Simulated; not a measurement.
# Mg4Cr8O16, r2SCAN: a self-consistent calculation at fixed positions

Program: an electronic-structure code (development build), plane waves with its own PAW datasets. The cell is a slab in vacuum. It was generated, and needn't be a real material.

## Input

Lengths are in Å, energies in eV and positions fractional. Keys for the starting density, mixing and convergence are left out.

```yaml
crystal:
  lattice:
    - [5.943028, 0.0, 0.0]
    - [-2.73605, -4.985019, 0.0]
    - [0.0, 0.0, 25.66086419]
  atoms:
    - { symbol: Mg, position: [0.204699, 0.311867, 0.40823834], spin: 0.0 }
    - { symbol: Mg, position: [0.847751, 0.588934, 0.59692662], spin: 0.0 }
    - { symbol: Mg, position: [0.544649, 0.964696, 0.35672966], spin: 0.0 }
    - { symbol: Mg, position: [0.215152, 0.292867, 0.54701453], spin: 0.0 }
    - { symbol: Cr, position: [0.202699, 0.801568, 0.47866332], spin: 3.0 }
    - { symbol: Cr, position: [0.854271, 0.109661, 0.66846411], spin: 3.0 }
    - { symbol: Cr, position: [0.69829, 0.781404, 0.47707363], spin: 3.0 }
    - { symbol: Cr, position: [0.361749, 0.12723, 0.66760054], spin: 3.0 }
    - { symbol: Cr, position: [0.669295, 0.285398, 0.47884571], spin: 3.0 }
    - { symbol: Cr, position: [0.357424, 0.619224, 0.66875629], spin: 3.0 }
    - { symbol: Cr, position: [0.878764, 0.616213, 0.38282242], spin: 3.0 }
    - { symbol: Cr, position: [0.543788, 0.960271, 0.57715541], spin: 3.0 }
    - { symbol: O, position: [0.55041, 0.468256, 0.42799312], spin: 0.0 }
    - { symbol: O, position: [0.228953, 0.776349, 0.62575703], spin: 0.0 }
    - { symbol: O, position: [0.71541, 0.758315, 0.33420352], spin: 0.0 }
    - { symbol: O, position: [0.393649, 0.12867, 0.52714391], spin: 0.0 }
    - { symbol: O, position: [0.009185, 0.925417, 0.43749838], spin: 0.0 }
    - { symbol: O, position: [0.709374, 0.257472, 0.62550202], spin: 0.0 }
    - { symbol: O, position: [0.544012, 0.976259, 0.44315347], spin: 0.0 }
    - { symbol: O, position: [0.191682, 0.272073, 0.63139569], spin: 0.0 }
    - { symbol: O, position: [0.03933, 0.498678, 0.43347274], spin: 0.0 }
    - { symbol: O, position: [0.697838, 0.805652, 0.6287929], spin: 0.0 }
    - { symbol: O, position: [0.175735, 0.765637, 0.33527973], spin: 0.0 }
    - { symbol: O, position: [0.842284, 0.110443, 0.51958967], spin: 0.0 }
    - { symbol: O, position: [0.191258, 0.290628, 0.33124372], spin: 0.0 }
    - { symbol: O, position: [0.885681, 0.626851, 0.52013945], spin: 0.0 }
    - { symbol: O, position: [0.708375, 0.331001, 0.33605945], spin: 0.0 }
    - { symbol: O, position: [0.379085, 0.64627, 0.52615241], spin: 0.0 }
kpoints:
  mp_grid: { grid: [4, 4, 1], shift: [0.5, 0.0, 0.0] }
magnetization:
  spin_polarized: true
scf:
  occupations: { method: fermi_dirac, width: 0.0588 }
hamiltonian:
  pseudopotentials: { kind: paw }
  xc: r2scan
efield:
  axis: 3
  dipole_correction: true
basis:
  ecutwfc: 500
```

## Result

- Free energy: -43873.4881 eV per cell, -1566.9103 eV per atom (its zero depends on the PAW datasets)
- Energy extrapolated to zero smearing: -43873.4646 eV per cell
- Valence electrons: 248
- k-points at the start of the run: 8
- Spin: collinear

Electrons near each atom are the smooth valence density's integral over a sphere (radii in Å: Mg 1.40, Cr 1.40, O 0.95). The spheres may overlap, only waves up to 11 Å⁻¹ are summed, and the values aren't ionic charges. The spin moments are the program's own, from other spheres that don't overlap.

| Atom | Electrons | Spin moment, μB |
|---|---|---|
| Mg 1 | 10.01 | 0.00 |
| Mg 2 | 9.86 | 0.00 |
| Mg 3 | 9.61 | 0.00 |
| Mg 4 | 10.10 | 0.00 |
| Cr 5 | 14.17 | 2.36 |
| Cr 6 | 13.95 | 2.62 |
| Cr 7 | 14.14 | 2.36 |
| Cr 8 | 13.56 | 2.83 |
| Cr 9 | 14.35 | 2.22 |
| Cr 10 | 13.75 | 2.68 |
| Cr 11 | 14.14 | -1.97 |
| Cr 12 | 13.78 | -2.33 |
| O 13 | 5.81 | 0.03 |
| O 14 | 5.81 | 0.07 |
| O 15 | 5.44 | 0.75 |
| O 16 | 5.87 | 0.02 |
| O 17 | 5.82 | 0.02 |
| O 18 | 5.90 | 0.05 |
| O 19 | 5.86 | 0.04 |
| O 20 | 5.81 | 0.01 |
| O 21 | 5.84 | -0.02 |
| O 22 | 5.83 | 0.07 |
| O 23 | 5.44 | 0.68 |
| O 24 | 5.75 | 0.02 |
| O 25 | 5.30 | -0.72 |
| O 26 | 5.81 | 0.04 |
| O 27 | 5.52 | 0.57 |
| O 28 | 5.80 | 0.01 |

Long-wave Fourier components of the smooth valence density, as its integral over the cell times exp(-iG·r), in electrons:

| h k l | d, Å | Re | Im |
|---|---|---|---|
| 0 0 1 | 25.661 | -191 | 13.6 |
| 0 0 2 | 12.830 | 66.6 | -10.5 |
| 0 0 3 | 8.554 | 27.2 | -7.79 |
| 0 0 4 | 6.415 | -35.8 | 24.4 |
| 1 0 0 | 5.210 | -15.2 | 8.64 |
| 0 0 5 | 5.132 | -13.4 | -25.7 |
| 1 0 1 | 5.106 | 21.4 | -21.0 |
| 1 0 -1 | 5.106 | 0.66 | 1.27 |
| 1 -1 0 | 4.998 | -16.1 | 0.96 |
| 0 1 0 | 4.985 | 9.02 | 7.78 |
| 1 -1 1 | 4.906 | -3.21 | 2.01 |
| 1 -1 -1 | 4.906 | 30.3 | 4.93 |
| 0 1 1 | 4.894 | 5.07 | 4.60 |
| 0 1 -1 | 4.894 | -16.6 | -22.7 |

This state isn't known to be the ground state.
